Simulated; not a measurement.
# Co2Eu2Ge6, PBE: a self-consistent calculation at fixed positions

Program: an electronic-structure code (development build), plane waves with its own PAW datasets. The cell is a known structure type with other elements put in, at an estimated volume. It was generated, and needn't be a real material.

## Input

Lengths are in Å, energies in eV and positions fractional. Keys for the starting density, mixing and convergence are left out.

```yaml
crystal:
  lattice:
    - [2.1830101, 6.5490313, -4.96817852]
    - [4.3660212, 0.0, 0.0]
    - [-2.1830101, 2.1830111, 4.96817852]
  atoms:
    - { symbol: Co, position: [0.0, 0.0, 0.0] }
    - { symbol: Co, position: [0.5, 0.0, 0.5] }
    - { symbol: Eu, position: [0.3328, 0.3344, 0.0016] }
    - { symbol: Eu, position: [0.8328, 0.3344, 0.5016] }
    - { symbol: Ge, position: [0.11465, 0.7707, 0.65605] }
    - { symbol: Ge, position: [0.61465, 0.7707, 0.15605] }
    - { symbol: Ge, position: [0.20075, 0.0985, 0.39775] }
    - { symbol: Ge, position: [0.70075, 0.0985, 0.89775] }
    - { symbol: Ge, position: [0.45075, 0.5985, 0.64775] }
    - { symbol: Ge, position: [0.95075, 0.5985, 0.14775] }
kpoints:
  mp_grid: { grid: [3, 5, 4], shift: [0.0, 0.5, 0.5] }
magnetization:
  spin_polarized: true
scf:
  occupations: { method: fermi_dirac }
hamiltonian:
  pseudopotentials: { kind: paw }
  xc: pbe
basis:
  ecutwfc: 420
```

## Result

- Free energy: -53560.2491 eV per cell, -5356.0249 eV per atom (its zero depends on the PAW datasets)
- Energy extrapolated to zero smearing: -53560.1207 eV per cell
- Valence electrons: 152
- k-points at the start of the run: 30 (the crystal's symmetry wasn't imposed)
- Spin: collinear
- Total spin moment of the cell: about 0.0 μB

Electrons near each atom are the smooth valence density's integral over a sphere (radii in Å: Co 1.39, Eu 1.40, Ge 1.40). The spheres may overlap, only waves up to 11 Å⁻¹ are summed, and the values aren't ionic charges. The spin moments are the program's own, from other spheres that don't overlap.

| Atom | Electrons | Spin moment, μB |
|---|---|---|
| Co 1 | 16.97 | 0.00 |
| Co 2 | 16.97 | 0.00 |
| Eu 3 | 14.84 | -6.64 |
| Eu 4 | 14.84 | 6.64 |
| Ge 5 | 12.99 | 0.00 |
| Ge 6 | 12.99 | 0.00 |
| Ge 7 | 12.94 | 0.00 |
| Ge 8 | 12.94 | 0.00 |
| Ge 9 | 12.94 | 0.01 |
| Ge 10 | 12.94 | -0.01 |

Long-wave Fourier components of the smooth valence density, as its integral over the cell times exp(-iG·r), in electrons:

| h k l | d, Å | Re | Im |
|---|---|---|---|
| 1 0 -1 | 4.968 | 9.71 | 15.7 |
| 1 0 1 | 3.997 | 19.4 | 1.40 |
| 0 1 0 | 3.997 | 19.4 | 1.40 |
| 1 1 -1 | 3.997 | 19.4 | -1.40 |
| 2 0 0 | 3.997 | 19.4 | -1.40 |
| 1 -1 1 | 3.087 | 25.8 | 0.00 |
| 2 1 0 | 3.087 | 25.8 | 0.00 |
| 0 0 2 | 2.639 | 33.7 | -16.9 |
| 1 -1 -1 | 2.639 | 33.7 | 16.9 |
| 2 1 -2 | 2.639 | 33.7 | 16.9 |
| 3 0 -1 | 2.639 | 33.7 | 16.9 |
| 1 1 1 | 2.622 | -13.7 | 52.9 |
| 0 1 -2 | 2.622 | -13.7 | -52.9 |
| 2 -1 0 | 2.622 | -13.7 | -52.9 |

This state isn't known to be the ground state.
